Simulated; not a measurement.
# Fe4P2O10, PBE +U: a self-consistent calculation at fixed positions

Program: an electronic-structure code (development build), plane waves with its own PAW datasets. The cell is strained, with displaced atoms. It was generated, and needn't be a real material.

## Input

Lengths are in Å, energies in eV and positions fractional. Keys for the starting density, mixing and convergence are left out.

```yaml
crystal:
  lattice:
    - [0.139381, 5.271978, 0.016673]
    - [5.241353, 0.139381, 0.007707]
    - [2.681372, 2.686221, -6.124987]
  atoms:
    - { symbol: Fe, position: [0.493687, 0.530675, 0.973124] }
    - { symbol: Fe, position: [0.442433, 0.994426, 0.508255] }
    - { symbol: Fe, position: [0.013396, 0.507252, 0.995973] }
    - { symbol: Fe, position: [0.526976, 0.510406, 0.480783] }
    - { symbol: P, position: [0.883483, 0.095456, 0.740152] }
    - { symbol: P, position: [0.109365, 0.880287, 0.2552] }
    - { symbol: O, position: [0.279605, 0.798123, 0.398209] }
    - { symbol: O, position: [0.859149, 0.80846, 0.880872] }
    - { symbol: O, position: [0.835475, 0.840843, 0.378875] }
    - { symbol: O, position: [0.812354, 0.329837, 0.863681] }
    - { symbol: O, position: [0.712195, 0.182851, 0.610888] }
    - { symbol: O, position: [0.187377, 0.732942, 0.096732] }
    - { symbol: O, position: [0.149663, 0.179045, 0.639457] }
    - { symbol: O, position: [0.150376, 0.184542, 0.126116] }
    - { symbol: O, position: [0.596873, 0.371828, 0.255073] }
    - { symbol: O, position: [0.364505, 0.64831, 0.750636] }
kpoints:
  mp_grid: { grid: [4, 4, 3], shift: [0.5, 0.0, 0.0] }
magnetization:
  spin_polarized: true
scf:
  occupations: { method: fermi_dirac, width: 0.0403 }
hamiltonian:
  pseudopotentials: { kind: paw }
  xc: pbe
  hubbard:
    projectors: all-electron-ortho-atomic
    sites: [{ species: Fe, l: d, u: 6.61, j: 0.87 }]
basis:
  ecutwfc: 420
```

## Result

- Free energy: -25095.3329 eV per cell, -1568.4583 eV per atom (its zero depends on the PAW datasets)
- Energy extrapolated to zero smearing: -25095.3329 eV per cell
- Valence electrons: 134
- k-points at the start of the run: 24
- Spin: collinear
- Total spin moment of the cell: about 0.0 μB

Electrons near each atom are the smooth valence density's integral over a sphere (radii in Å: Fe 1.40, P 1.39, O 0.95). The spheres may overlap, only waves up to 11 Å⁻¹ are summed, and the values aren't ionic charges. The spin moments are the program's own, from other spheres that don't overlap.

| Atom | Electrons | Spin moment, μB |
|---|---|---|
| Fe 1 | 15.93 | 3.25 |
| Fe 2 | 15.91 | -3.83 |
| Fe 3 | 16.29 | 3.75 |
| Fe 4 | 15.70 | -3.33 |
| P 5 | 11.31 | 0.00 |
| P 6 | 11.18 | 0.00 |
| O 7 | 6.00 | -0.08 |
| O 8 | 6.14 | 0.07 |
| O 9 | 6.17 | -0.04 |
| O 10 | 5.80 | 0.09 |
| O 11 | 6.01 | -0.04 |
| O 12 | 5.99 | 0.06 |
| O 13 | 6.25 | -0.07 |
| O 14 | 6.05 | 0.09 |
| O 15 | 5.72 | -0.07 |
| O 16 | 5.84 | 0.00 |

Long-wave Fourier components of the smooth valence density, as its integral over the cell times exp(-iG·r), in electrons:

| h k l | d, Å | Re | Im |
|---|---|---|---|
| 0 0 1 | 6.137 | -0.66 | 3.34 |
| 1 0 0 | 4.851 | -15.1 | -4.92 |
| 1 0 1 | 4.829 | 22.6 | 0.05 |
| 0 1 0 | 4.821 | -19.2 | 5.88 |
| 0 1 1 | 4.811 | -24.6 | 1.85 |
| 1 1 1 | 3.816 | 0.49 | 5.37 |
| 1 -1 0 | 3.618 | 1.00 | -3.00 |
| 1 1 0 | 3.250 | 19.8 | -7.23 |
| 1 0 -1 | 3.241 | 33.4 | -1.10 |
| 1 1 2 | 3.231 | -14.9 | 1.23 |
| 0 1 -1 | 3.228 | -33.7 | 3.56 |
| 1 0 2 | 3.221 | -32.9 | -9.30 |
| 0 1 2 | 3.220 | -36.0 | -3.42 |
| 1 -1 -1 | 3.120 | 12.5 | 8.32 |

This state isn't known to be the ground state.
